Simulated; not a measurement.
# KAs, PBE0: a self-consistent calculation at fixed positions

Program: an electronic-structure code (development build), plane waves with its own PAW datasets. The cell is a known structure type with other elements put in, at an estimated volume. It was generated, and needn't be a real material.

## Input

Lengths are in Å, energies in eV and positions fractional. Keys for the starting density, mixing and convergence are left out.

```yaml
crystal:
  lattice:
    - [0.0, 3.133702, 3.133702]
    - [3.133702, 0.0, 3.133702]
    - [3.133702, 3.133702, 0.0]
  atoms:
    - { symbol: K, position: [0.5, 0.5, 0.5] }
    - { symbol: As, position: [0.0, 0.0, 0.0] }
kpoints:
  mp_grid: { grid: [3, 3, 3], shift: [0, 0, 0] }
magnetization:
  spin_polarized: false
scf:
  occupations: { method: fermi_dirac }
hamiltonian:
  pseudopotentials: { kind: paw }
  xc: pbe0
basis:
  ecutwfc: 420
```

## Result

The hybrid ran on the mesh above. Its free energy and density were then corrected to a 5×5×5 mesh, by adding the change that a PBE run showed between the two meshes.

- Free energy: -6394.3429 eV per cell, -3197.1714 eV per atom (its zero depends on the PAW datasets)
- Valence electrons: 24
- k-points at the start of the run: 4
- Spin: not polarised

Electrons near each atom are the smooth valence density's integral over a sphere (radii in Å: K 1.40, As 1.40). The spheres may overlap, only waves up to 11 Å⁻¹ are summed, and the values aren't ionic charges.

| Atom | Electrons |
|---|---|
| K 1 | 7.95 |
| As 2 | 13.70 |

Long-wave Fourier components of the smooth valence density, as its integral over the cell times exp(-iG·r), in electrons:

| h k l | d, Å | Re | Im |
|---|---|---|---|
| 0 1 0 | 3.619 | 5.31 | 0.00 |
| 1 0 0 | 3.619 | 5.31 | 0.00 |
| 0 0 1 | 3.619 | 5.31 | 0.00 |
| 1 1 1 | 3.619 | 5.31 | 0.00 |
| 0 1 1 | 3.134 | 15.5 | 0.00 |
| 1 0 1 | 3.134 | 15.5 | 0.00 |
| 1 1 0 | 3.134 | 15.5 | 0.00 |
| 1 -1 0 | 2.216 | 11.4 | 0.00 |
| 0 1 -1 | 2.216 | 11.4 | 0.00 |
| 1 0 -1 | 2.216 | 11.4 | 0.00 |
| 1 2 1 | 2.216 | 11.4 | 0.00 |
| 2 1 1 | 2.216 | 11.4 | 0.00 |
| 1 1 2 | 2.216 | 11.4 | 0.00 |
| 1 -1 1 | 1.890 | 4.09 | 0.00 |

This state isn't known to be the ground state.
